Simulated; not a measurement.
# Mn2O8ClPb2Eu, r2SCAN: a self-consistent calculation at fixed positions

Program: an electronic-structure code (development build), plane waves with its own PAW datasets. The cell is a stack of two films. It was generated, and needn't be a real material.

## Input

Lengths are in Å, energies in eV and positions fractional. Keys for the starting density, mixing and convergence are left out.

```yaml
crystal:
  lattice:
    - [3.42969, 0.05119, -0.027467]
    - [-0.062756, -4.250348, -0.020014]
    - [-0.11588, 0.068875, 14.577404]
  atoms:
    - { symbol: Mn, position: [0.225275, 0.38093, 0.166538] }
    - { symbol: Mn, position: [0.71449, 0.869919, 0.026058] }
    - { symbol: O, position: [0.208011, 0.681379, 0.249265] }
    - { symbol: O, position: [0.726816, 0.180559, 0.222692] }
    - { symbol: O, position: [0.202138, 0.06566, 0.081937] }
    - { symbol: O, position: [0.716752, 0.57848, 0.113957] }
    - { symbol: Cl, position: [0.10512, 0.409589, 0.57519] }
    - { symbol: Pb, position: [0.593267, 0.904177, 0.728986] }
    - { symbol: Pb, position: [0.595661, 0.913872, 0.428574] }
    - { symbol: O, position: [0.091716, 0.921166, 0.816158] }
    - { symbol: O, position: [0.605992, 0.405031, 0.812891] }
    - { symbol: O, position: [0.106311, 0.907975, 0.337528] }
    - { symbol: O, position: [0.585251, 0.400202, 0.341313] }
    - { symbol: Eu, position: [0.09399, 0.41848, 0.918647] }
kpoints:
  mp_grid: { grid: [5, 4, 2], shift: [0.0, 0.0, 0.5] }
magnetization:
  spin_polarized: false
scf:
  occupations: { method: fermi_dirac, width: 0.0672 }
  lower_state_search: "off"
hamiltonian:
  pseudopotentials: { kind: paw }
  xc: r2scan
basis:
  ecutwfc: 500
```

## Result

- Free energy: -46041.8464 eV per cell, -3288.7033 eV per atom (its zero depends on the PAW datasets)
- Energy extrapolated to zero smearing: -46041.7665 eV per cell
- Valence electrons: 130
- k-points at the start of the run: 20
- Spin: not polarised

Electrons near each atom are the smooth valence density's integral over a sphere (radii in Å: Mn 1.40, O 0.95, Cl 1.28, Pb 1.40, Eu 1.40). The spheres may overlap, only waves up to 11 Å⁻¹ are summed, and the values aren't ionic charges.

| Atom | Electrons |
|---|---|
| Mn 1 | 15.46 |
| Mn 2 | 14.84 |
| O 3 | 5.48 |
| O 4 | 5.38 |
| O 5 | 5.66 |
| O 6 | 5.64 |
| Cl 7 | 6.14 |
| Pb 8 | 12.01 |
| Pb 9 | 11.94 |
| O 10 | 5.68 |
| O 11 | 5.64 |
| O 12 | 5.53 |
| O 13 | 5.34 |
| Eu 14 | 14.76 |

Long-wave Fourier components of the smooth valence density, as its integral over the cell times exp(-iG·r), in electrons:

| h k l | d, Å | Re | Im |
|---|---|---|---|
| 0 0 1 | 14.575 | 25.1 | -14.1 |
| 0 0 2 | 7.288 | -6.81 | 3.69 |
| 0 0 3 | 4.859 | -5.25 | -12.4 |
| 0 1 0 | 4.249 | 1.53 | 2.25 |
| 0 1 -1 | 4.090 | -5.00 | -8.06 |
| 0 1 1 | 4.068 | -12.7 | 0.29 |
| 0 1 -2 | 3.686 | 7.21 | 1.64 |
| 0 1 2 | 3.655 | -0.38 | 8.44 |
| 0 0 4 | 3.644 | -2.61 | 1.47 |
| 1 0 0 | 3.428 | -1.68 | 1.09 |
| 1 0 -1 | 3.349 | 17.0 | -2.55 |
| 1 0 1 | 3.325 | 5.10 | -1.25 |
| 0 1 -3 | 3.214 | -1.16 | 44.8 |
| 0 1 3 | 3.183 | 34.2 | -12.7 |

This state isn't known to be the ground state.
